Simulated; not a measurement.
# Sn2Zr6, PBE: a self-consistent calculation at fixed positions

Program: an electronic-structure code (development build), plane waves with its own PAW datasets. The cell matches entry 1528001 of the Crystallography Open Database, at 1.020 times its volume per atom.

## Input

Lengths are in Å, energies in eV and positions fractional. Keys for the starting density, mixing and convergence are left out.

```yaml
crystal:
  lattice:
    - [5.667258, 0.0, 0.0]
    - [0.0, 5.667258, 0.0]
    - [0.0, 0.0, 5.667258]
  atoms:
    - { symbol: Sn, position: [0.0, 0.0, 0.0] }
    - { symbol: Sn, position: [0.5, 0.5, 0.5] }
    - { symbol: Zr, position: [0.25, 0.0, 0.5] }
    - { symbol: Zr, position: [0.5, 0.75, 0.0] }
    - { symbol: Zr, position: [0.75, 0.0, 0.5] }
    - { symbol: Zr, position: [0.5, 0.25, 0.0] }
    - { symbol: Zr, position: [0.0, 0.5, 0.75] }
    - { symbol: Zr, position: [0.0, 0.5, 0.25] }
kpoints:
  mp_grid: { grid: [3, 3, 3], shift: [0.5, 0.5, 0.5] }
magnetization:
  spin_polarized: false
scf:
  occupations: { method: fermi_dirac }
  lower_state_search: "off"
hamiltonian:
  pseudopotentials: { kind: paw }
  xc: pbe
basis:
  ecutwfc: 420
```

## Result

- Free energy: -37154.6262 eV per cell, -4644.3283 eV per atom (its zero depends on the PAW datasets)
- Energy extrapolated to zero smearing: -37154.4513 eV per cell
- Valence electrons: 100
- k-points at the start of the run: 4
- Spin: not polarised

Electrons near each atom are the smooth valence density's integral over a sphere (radii in Å: Sn 1.40, Zr 1.40). The spheres may overlap, only waves up to 11 Å⁻¹ are summed, and the values aren't ionic charges.

| Atom | Electrons |
|---|---|
| Sn 1 | 12.41 |
| Sn 2 | 12.41 |
| Zr 3 | 10.09 |
| Zr 4 | 10.09 |
| Zr 5 | 10.09 |
| Zr 6 | 10.09 |
| Zr 7 | 10.09 |
| Zr 8 | 10.09 |

Long-wave Fourier components of the smooth valence density, as its integral over the cell times exp(-iG·r), in electrons:

| h k l | d, Å | Re | Im |
|---|---|---|---|
| 0 1 1 | 4.007 | 4.42 | 0.00 |
| 0 1 -1 | 4.007 | 4.42 | 0.00 |
| 1 0 1 | 4.007 | 4.42 | 0.00 |
| 1 0 -1 | 4.007 | 4.42 | 0.00 |
| 1 1 0 | 4.007 | 4.42 | 0.00 |
| 1 -1 0 | 4.007 | 4.42 | 0.00 |
| 0 0 2 | 2.834 | 26.7 | 0.00 |
| 0 2 0 | 2.834 | 26.7 | 0.00 |
| 2 0 0 | 2.834 | 26.7 | 0.00 |
| 0 1 2 | 2.534 | 18.8 | 0.00 |
| 0 1 -2 | 2.534 | 18.8 | 0.00 |
| 0 2 1 | 2.534 | -18.8 | 0.00 |
| 0 2 -1 | 2.534 | -18.8 | 0.00 |
| 1 0 2 | 2.534 | -18.8 | 0.00 |

This state isn't known to be the ground state.
